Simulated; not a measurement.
# Pd2ScSn, BLYP with spin-orbit coupling: a self-consistent calculation at fixed positions

Program: an electronic-structure code (development build), plane waves with its own PAW datasets. The cell is a known structure type with other elements put in, then strained and with its atoms displaced. It was generated, and needn't be a real material.

## Input

Lengths are in Å, energies in eV and positions fractional. Keys for the starting density, mixing and convergence are left out.

```yaml
crystal:
  lattice:
    - [-0.000465, 3.374751, 3.375431]
    - [3.374872, -0.000351, 3.375317]
    - [3.374792, 3.374558, -0.000272]
  atoms:
    - { symbol: Pd, position: [0.234062, 0.329169, 0.232379] }
    - { symbol: Pd, position: [0.853715, 0.735886, 0.728582] }
    - { symbol: Sc, position: [0.456984, 0.480223, 0.534751] }
    - { symbol: Sn, position: [0.984118, 0.073756, 0.020998] }
kpoints:
  mp_grid: { grid: [5, 5, 5], shift: [0.0, 0.0, 0.0] }
magnetization:
  noncollinear: true
  spin_orbit: true
scf:
  occupations: { method: fermi_dirac }
hamiltonian:
  pseudopotentials: { kind: paw_fr }
  xc: blyp
basis:
  ecutwfc: 420
```

## Result

- Free energy: -22166.3025 eV per cell, -5541.5756 eV per atom (its zero depends on the PAW datasets)
- Energy extrapolated to zero smearing: -22166.2718 eV per cell
- Valence electrons: 61
- k-points at the start of the run: 63
- Spin: spinor wavefunctions, with every site's spin moment under 0.01 μB

Electrons near each atom are the smooth valence density's integral over a sphere (radii in Å: Pd 1.40, Sc 1.40, Sn 1.40). The spheres may overlap, only waves up to 11 Å⁻¹ are summed, and the values aren't ionic charges.

| Atom | Electrons |
|---|---|
| Pd 1 | 17.33 |
| Pd 2 | 17.42 |
| Sc 3 | 9.71 |
| Sn 4 | 12.37 |

Long-wave Fourier components of the smooth valence density, as the integral over the cell of the density times exp(-iG·r), in electrons:

| h k l | d, Å | Re | Im |
|---|---|---|---|
| 1 0 0 | 3.898 | 12.3 | -3.88 |
| 0 1 0 | 3.897 | -6.57 | -3.78 |
| 0 0 1 | 3.897 | 2.04 | 0.32 |
| 1 1 1 | 3.897 | -0.63 | -5.37 |
| 1 1 0 | 3.376 | -7.71 | 11.3 |
| 0 1 1 | 3.375 | -9.87 | -3.74 |
| 1 0 1 | 3.375 | -7.59 | 3.73 |
| 1 0 -1 | 2.387 | 26.6 | -2.90 |
| 0 1 -1 | 2.387 | 27.9 | -6.16 |
| 1 -1 0 | 2.387 | 25.1 | 3.11 |
| 1 2 1 | 2.387 | 24.0 | -13.5 |
| 2 1 1 | 2.386 | 24.0 | -10.3 |
| 1 1 2 | 2.386 | 28.5 | -8.35 |
| 2 1 0 | 2.035 | -2.99 | 0.62 |

This state isn't known to be the ground state.
